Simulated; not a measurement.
# Ba6N4In4, PBE: a self-consistent calculation at fixed positions

Program: an electronic-structure code (development build), plane waves with its own PAW datasets. The cell is a known structure type with other elements put in, then strained and with its atoms displaced. It was generated, and needn't be a real material.

## Input

Lengths are in Å, energies in eV and positions fractional. Keys for the starting density, mixing and convergence are left out.

```yaml
crystal:
  lattice:
    - [10.02218, -0.109384, -0.055699]
    - [-0.046014, 4.045279, -0.038993]
    - [-4.272655, -0.043468, 9.402591]
  atoms:
    - { symbol: Ba, position: [0.028381, 0.256172, 0.174333] }
    - { symbol: Ba, position: [0.97173, 0.755548, 0.827842] }
    - { symbol: "N", position: [0.075157, 0.239571, 0.678141] }
    - { symbol: "N", position: [0.924782, 0.736173, 0.318978] }
    - { symbol: "N", position: [0.186065, 0.259358, 0.003819] }
    - { symbol: "N", position: [0.81392, 0.754339, 0.998529] }
    - { symbol: In, position: [0.244484, 0.244102, 0.844288] }
    - { symbol: In, position: [0.753987, 0.748174, 0.155673] }
    - { symbol: In, position: [0.417753, 0.248969, 0.447997] }
    - { symbol: In, position: [0.57947, 0.743379, 0.551526] }
    - { symbol: Ba, position: [0.613484, 0.254669, 0.855804] }
    - { symbol: Ba, position: [0.384718, 0.746475, 0.147134] }
    - { symbol: Ba, position: [0.812147, 0.238835, 0.440689] }
    - { symbol: Ba, position: [0.18499, 0.741099, 0.55995] }
kpoints:
  mp_grid: { grid: [2, 5, 2], shift: [0.5, 0.0, 0.5] }
magnetization:
  spin_polarized: false
scf:
  occupations: { method: fermi_dirac }
  lower_state_search: "off"
hamiltonian:
  pseudopotentials: { kind: paw }
  xc: pbe
basis:
  ecutwfc: 420
```

## Result

- Free energy: -59626.6210 eV per cell, -4259.0444 eV per atom (its zero depends on the PAW datasets)
- Energy extrapolated to zero smearing: -59626.5101 eV per cell
- Valence electrons: 132
- k-points at the start of the run: 10
- Spin: not polarised

Electrons near each atom are the smooth valence density's integral over a sphere (radii in Å: Ba 1.40, N 1.02, In 1.40). The spheres may overlap, only waves up to 11 Å⁻¹ are summed, and the values aren't ionic charges.

| Atom | Electrons |
|---|---|
| Ba 1 | 7.41 |
| Ba 2 | 7.41 |
| N 3 | 4.85 |
| N 4 | 4.85 |
| N 5 | 4.75 |
| N 6 | 4.76 |
| In 7 | 12.22 |
| In 8 | 12.26 |
| In 9 | 11.71 |
| In 10 | 11.71 |
| Ba 11 | 7.40 |
| Ba 12 | 7.40 |
| Ba 13 | 7.42 |
| Ba 14 | 7.42 |

Long-wave Fourier components of the smooth valence density, as its integral over the cell times exp(-iG·r), in electrons:

| h k l | d, Å | Re | Im |
|---|---|---|---|
| 0 0 1 | 9.377 | -1.42 | -0.27 |
| 1 0 0 | 9.098 | 2.79 | -0.20 |
| 1 0 -1 | 8.565 | -0.04 | 0.13 |
| 1 0 1 | 5.482 | 26.8 | 0.23 |
| 1 0 -2 | 5.135 | -21.2 | 0.23 |
| 2 0 -1 | 4.997 | -38.4 | -0.36 |
| 0 0 2 | 4.689 | 10.9 | -0.08 |
| 2 0 0 | 4.549 | -5.75 | -0.15 |
| 2 0 -2 | 4.283 | 6.85 | -0.17 |
| 0 1 0 | 4.044 | -0.53 | 0.02 |
| 0 1 -1 | 3.740 | -11.7 | -0.79 |
| 1 -1 0 | 3.735 | 24.8 | 0.05 |
| 0 1 1 | 3.688 | 11.9 | 0.93 |
| 1 -1 -1 | 3.670 | 8.75 | -1.03 |

This state isn't known to be the ground state.
